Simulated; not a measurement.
# Pd6Cm2, r2SCAN: a self-consistent calculation at fixed positions

Program: an electronic-structure code (development build), plane waves with its own PAW datasets. The cell is strained, with displaced atoms. It was generated, and needn't be a real material.

## Input

Lengths are in Å, energies in eV and positions fractional. Keys for the starting density, mixing and convergence are left out.

```yaml
crystal:
  lattice:
    - [4.123815, -0.016946, -4.286974]
    - [-0.002342, 4.175753, 0.014604]
    - [4.176408, 0.012261, 4.339567]
  atoms:
    - { symbol: Pd, position: [0.263267, 0.450296, 0.766159] }
    - { symbol: Pd, position: [0.73442, 0.443418, 0.247978] }
    - { symbol: Pd, position: [0.971846, 0.992826, 0.506542] }
    - { symbol: Pd, position: [0.491839, 0.014667, 0.006382] }
    - { symbol: Pd, position: [0.242519, 0.513437, 0.251086] }
    - { symbol: Pd, position: [0.7169, 0.547251, 0.747145] }
    - { symbol: Cm, position: [0.983498, 0.011774, 0.988689] }
    - { symbol: Cm, position: [0.488138, 0.957639, 0.487594] }
kpoints:
  mp_grid: { grid: [3, 4, 3], shift: [0.5, 0.5, 0.0] }
magnetization:
  spin_polarized: false
scf:
  occupations: { method: fermi_dirac, width: 0.0394 }
  lower_state_search: standard
hamiltonian:
  pseudopotentials: { kind: paw }
  xc: r2scan
basis:
  ecutwfc: 500
```

## Result

- Free energy: -74307.1036 eV per cell, -9288.3879 eV per atom (its zero depends on the PAW datasets)
- Energy extrapolated to zero smearing: -74307.0596 eV per cell
- Valence electrons: 144
- k-points at the start of the run: 18
- Spin: not polarised

Electrons near each atom are the smooth valence density's integral over a sphere (radii in Å: Pd 1.40, Cm 1.40). The spheres may overlap, only waves up to 11 Å⁻¹ are summed, and the values aren't ionic charges.

| Atom | Electrons |
|---|---|
| Pd 1 | 17.30 |
| Pd 2 | 17.31 |
| Pd 3 | 17.26 |
| Pd 4 | 17.34 |
| Pd 5 | 17.28 |
| Pd 6 | 17.35 |
| Cm 7 | 15.52 |
| Cm 8 | 15.58 |

Long-wave Fourier components of the smooth valence density, as its integral over the cell times exp(-iG·r), in electrons:

| h k l | d, Å | Re | Im |
|---|---|---|---|
| 0 0 1 | 6.018 | 1.43 | -0.17 |
| 1 0 0 | 5.944 | -5.73 | 2.08 |
| 1 0 -1 | 4.313 | -3.17 | -2.08 |
| 0 1 0 | 4.176 | -1.73 | -2.26 |
| 1 0 1 | 4.150 | -3.61 | -2.80 |
| 0 1 1 | 3.437 | -3.79 | -5.59 |
| 1 -1 0 | 3.426 | 6.27 | 4.81 |
| 0 1 -1 | 3.424 | 2.26 | -6.32 |
| 1 1 0 | 3.408 | 2.35 | 1.07 |
| 1 -1 -1 | 3.010 | -3.62 | -19.4 |
| 0 0 2 | 3.009 | -4.15 | 2.74 |
| 1 1 -1 | 2.990 | -5.76 | 9.46 |
| 2 0 0 | 2.972 | -3.81 | 2.47 |
| 1 -1 1 | 2.945 | -4.32 | 14.5 |

This state isn't known to be the ground state.
